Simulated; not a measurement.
# Ba2Sb2I2, a composed functional: a self-consistent calculation at fixed positions

Program: an electronic-structure code (development build), plane waves with its own PAW datasets. The cell is a known structure type with other elements put in, then strained and with its atoms displaced. It was generated, and needn't be a real material.

## Input

Lengths are in Å, energies in eV and positions fractional. Keys for the starting density, mixing and convergence are left out.

```yaml
crystal:
  lattice:
    - [5.421941, -0.009468, -0.006553]
    - [-2.71917, 4.710101, 0.008306]
    - [-0.01206, 0.010686, 9.963005]
  atoms:
    - { symbol: Ba, position: [0.977601, 0.005787, 0.978514] }
    - { symbol: Ba, position: [0.962788, 0.987014, 0.500249] }
    - { symbol: Sb, position: [0.662776, 0.271817, 0.250277] }
    - { symbol: Sb, position: [0.331199, 0.657387, 0.747413] }
    - { symbol: I, position: [0.307172, 0.667499, 0.245932] }
    - { symbol: I, position: [0.687551, 0.349749, 0.741893] }
kpoints:
  mp_grid: { grid: [4, 4, 2], shift: [0.5, 0.0, 0.0] }
magnetization:
  spin_polarized: false
scf:
  occupations: { method: fermi_dirac }
  lower_state_search: "off"
hamiltonian:
  pseudopotentials: { kind: paw }
  xc: { exchange: pbe, correlation: pbe }
basis:
  ecutwfc: 420
```

## Result

- Free energy: -39897.3221 eV per cell, -6649.5537 eV per atom (its zero depends on the PAW datasets)
- Energy extrapolated to zero smearing: -39897.2778 eV per cell
- Valence electrons: 84
- k-points at the start of the run: 16
- Spin: not polarised

Electrons near each atom are the smooth valence density's integral over a sphere (radii in Å: Ba 1.40, Sb 1.40, I 1.40). The spheres may overlap, only waves up to 11 Å⁻¹ are summed, and the values aren't ionic charges.

| Atom | Electrons |
|---|---|
| Ba 1 | 7.29 |
| Ba 2 | 7.30 |
| Sb 3 | 13.07 |
| Sb 4 | 13.05 |
| I 5 | 15.09 |
| I 6 | 15.07 |

Long-wave Fourier components of the smooth valence density, as its integral over the cell times exp(-iG·r), in electrons:

| h k l | d, Å | Re | Im |
|---|---|---|---|
| 0 0 1 | 9.963 | -0.75 | 1.21 |
| 0 0 2 | 4.981 | -39.3 | -0.79 |
| 0 1 0 | 4.705 | -10.7 | -0.86 |
| 1 -1 0 | 4.705 | -18.5 | 4.00 |
| 1 0 0 | 4.691 | -10.1 | 1.86 |
| 1 -1 -1 | 4.260 | -3.33 | -5.00 |
| 0 1 1 | 4.258 | 1.10 | -5.03 |
| 0 1 -1 | 4.251 | -0.54 | 5.09 |
| 1 -1 1 | 4.249 | 3.65 | 6.56 |
| 1 0 -1 | 4.246 | 4.65 | -2.00 |
| 1 0 1 | 4.242 | -4.10 | -0.56 |
| 1 -1 -2 | 3.426 | 33.6 | -2.47 |
| 0 1 2 | 3.424 | 26.9 | 3.29 |
| 0 1 -2 | 3.417 | 27.0 | -1.17 |

This state isn't known to be the ground state.
